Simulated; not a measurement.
# Ge4Cd4Lu4, LDA with spin-orbit coupling: a self-consistent calculation at fixed positions

Program: an electronic-structure code (development build), plane waves with its own PAW datasets. The cell is a known structure type with other elements put in, then strained and with its atoms displaced. It was generated, and needn't be a real material.

## Input

Lengths are in Å, energies in eV and positions fractional. Keys for the starting density, mixing and convergence are left out.

```yaml
crystal:
  lattice:
    - [7.487116, 0.142549, 0.061266]
    - [0.08922, 4.442329, 0.024476]
    - [0.068151, 0.043501, 8.146321]
  atoms:
    - { symbol: Ge, position: [0.797738, 0.235562, 0.598013] }
    - { symbol: Ge, position: [0.710883, 0.706209, 0.119592] }
    - { symbol: Ge, position: [0.275021, 0.287376, 0.902061] }
    - { symbol: Ge, position: [0.211382, 0.733322, 0.378371] }
    - { symbol: Cd, position: [0.187718, 0.159315, 0.513681] }
    - { symbol: Cd, position: [0.369815, 0.809734, 0.095912] }
    - { symbol: Cd, position: [0.651235, 0.199973, 0.915066] }
    - { symbol: Cd, position: [0.870736, 0.740391, 0.437962] }
    - { symbol: Lu, position: [0.500555, 0.237927, 0.282259] }
    - { symbol: Lu, position: [0.998498, 0.74939, 0.84479] }
    - { symbol: Lu, position: [0.989969, 0.261534, 0.212881] }
    - { symbol: Lu, position: [0.493552, 0.762836, 0.710989] }
kpoints:
  mp_grid: { grid: [3, 4, 3], shift: [0.5, 0.5, 0.0] }
magnetization:
  noncollinear: true
  spin_orbit: true
scf:
  occupations: { method: fermi_dirac, width: 0.0182 }
hamiltonian:
  pseudopotentials: { kind: paw_fr }
  xc: lda
basis:
  ecutwfc: 420
```

## Result

- Free energy: -107384.2178 eV per cell, -8948.6848 eV per atom (its zero depends on the PAW datasets)
- Energy extrapolated to zero smearing: -107384.2132 eV per cell
- Valence electrons: 236
- k-points at the start of the run: 18
- Spin: spinor wavefunctions, with every site's spin moment under 0.01 μB

Electrons near each atom are the smooth valence density's integral over a sphere (radii in Å: Ge 1.40, Cd 1.40, Lu 1.40). The spheres may overlap, only waves up to 11 Å⁻¹ are summed, and the values aren't ionic charges.

| Atom | Electrons |
|---|---|
| Ge 1 | 12.91 |
| Ge 2 | 13.03 |
| Ge 3 | 12.91 |
| Ge 4 | 13.35 |
| Cd 5 | 19.08 |
| Cd 6 | 19.09 |
| Cd 7 | 18.91 |
| Cd 8 | 19.00 |
| Lu 9 | 22.90 |
| Lu 10 | 22.73 |
| Lu 11 | 22.88 |
| Lu 12 | 22.79 |

Long-wave Fourier components of the smooth valence density, as its integral over the cell times exp(-iG·r), in electrons:

| h k l | d, Å | Re | Im |
|---|---|---|---|
| 0 0 1 | 8.145 | 3.86 | -13.2 |
| 1 0 0 | 7.482 | -1.89 | -1.73 |
| 1 0 1 | 5.555 | -24.4 | 0.23 |
| 1 0 -1 | 5.466 | -12.2 | 8.90 |
| 0 1 0 | 4.440 | 14.6 | 2.02 |
| 0 0 2 | 4.073 | -12.0 | 15.6 |
| 0 1 1 | 3.915 | -26.8 | 7.27 |
| 1 1 0 | 3.885 | -6.21 | -4.13 |
| 0 1 -1 | 3.881 | 18.7 | -0.09 |
| 1 -1 0 | 3.754 | -8.79 | -9.99 |
| 2 0 0 | 3.741 | 20.4 | 8.80 |
| 1 0 2 | 3.602 | 25.0 | 15.0 |
| 1 0 -2 | 3.553 | 6.37 | -23.4 |
| 1 1 1 | 3.531 | -6.79 | 12.9 |

This state isn't known to be the ground state.
